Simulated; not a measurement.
# Co2K2S4, PBE with spin-orbit coupling: a self-consistent calculation at fixed positions

Program: an electronic-structure code (development build), plane waves with its own PAW datasets. The cell is a known structure type with other elements put in, at an estimated volume. It was generated, and needn't be a real material.

## Input

Lengths are in Å, energies in eV and positions fractional. Keys for the starting density, mixing and convergence are left out.

```yaml
crystal:
  lattice:
    - [3.53142893, 5.62827821, 0.0]
    - [3.53142893, -5.62827821, 0.0]
    - [2.14177089, 0.0, -4.97313443]
  atoms:
    - { symbol: Co, position: [0.999, 0.001, 0.75], spin: 3, spin_axis: [0.39555, 0.0, -0.91845] }
    - { symbol: Co, position: [0.001, 0.999, 0.25], spin: -3, spin_axis: [0.39555, 0.0, -0.91845] }
    - { symbol: K, position: [0.35, 0.65, 0.75] }
    - { symbol: K, position: [0.65, 0.35, 0.25] }
    - { symbol: S, position: [0.313, 0.083, 0.878] }
    - { symbol: S, position: [0.917, 0.687, 0.622] }
    - { symbol: S, position: [0.687, 0.917, 0.122] }
    - { symbol: S, position: [0.083, 0.313, 0.378] }
kpoints:
  mp_grid: { grid: [3, 3, 4], shift: [0.5, 0.5, 0.5] }
magnetization:
  noncollinear: true
  spin_orbit: true
scf:
  occupations: { method: fermi_dirac }
hamiltonian:
  pseudopotentials: { kind: paw_fr }
  xc: pbe
basis:
  ecutwfc: 420
```

## Result

- Free energy: -16941.7968 eV per cell, -2117.7246 eV per atom (its zero depends on the PAW datasets)
- Energy extrapolated to zero smearing: -16941.6860 eV per cell
- Valence electrons: 76
- k-points at the start of the run: 24
- Spin: spinor wavefunctions
- Total spin moment of the cell: about (0.0, 0.0, 0.0) μB

Electrons near each atom are the smooth valence density's integral over a sphere (radii in Å: Co 1.39, K 1.40, S 1.32). The spheres may overlap, only waves up to 11 Å⁻¹ are summed, and the values aren't ionic charges. The spin moments are the program's own, under a smooth weight round each atom that overlaps its neighbours', so an atom can show some of a neighbour's spin and they needn't add up to the total.

| Atom | Electrons | Spin moment (x, y, z), μB |
|---|---|---|
| Co 1 | 16.75 | 1.08, 0.00, -1.28 |
| Co 2 | 16.75 | -1.08, 0.00, 1.28 |
| K 3 | 7.83 | 0.00, 0.00, 0.00 |
| K 4 | 7.83 | 0.00, 0.00, 0.00 |
| S 5 | 5.29 | 0.02, 0.00, -0.02 |
| S 6 | 5.29 | 0.02, 0.00, -0.02 |
| S 7 | 5.29 | -0.02, 0.00, 0.02 |
| S 8 | 5.29 | -0.02, 0.00, 0.02 |

Long-wave Fourier components of the smooth valence density, as its integral over the cell times exp(-iG·r), in electrons:

| h k l | d, Å | Re | Im |
|---|---|---|---|
| 1 -1 0 | 5.628 | 28.6 | 0.00 |
| 0 1 0 | 5.620 | 26.7 | 0.00 |
| 1 0 0 | 5.620 | 26.7 | 0.00 |
| 0 1 1 | 4.585 | -5.40 | 0.00 |
| 1 0 1 | 4.585 | 5.40 | 0.00 |
| 1 -1 1 | 3.727 | -1.83 | 0.00 |
| 1 -1 -1 | 3.727 | 1.83 | 0.00 |
| 1 -2 0 | 3.248 | 33.9 | 0.00 |
| 2 -1 0 | 3.248 | 33.9 | 0.00 |
| 1 1 0 | 3.243 | 27.4 | 0.00 |
| 0 1 -1 | 3.217 | 15.6 | 0.00 |
| 1 0 -1 | 3.217 | -15.6 | 0.00 |
| 1 -2 -1 | 3.006 | 1.30 | 0.00 |
| 2 -1 1 | 3.006 | -1.30 | 0.00 |

This state isn't known to be the ground state.
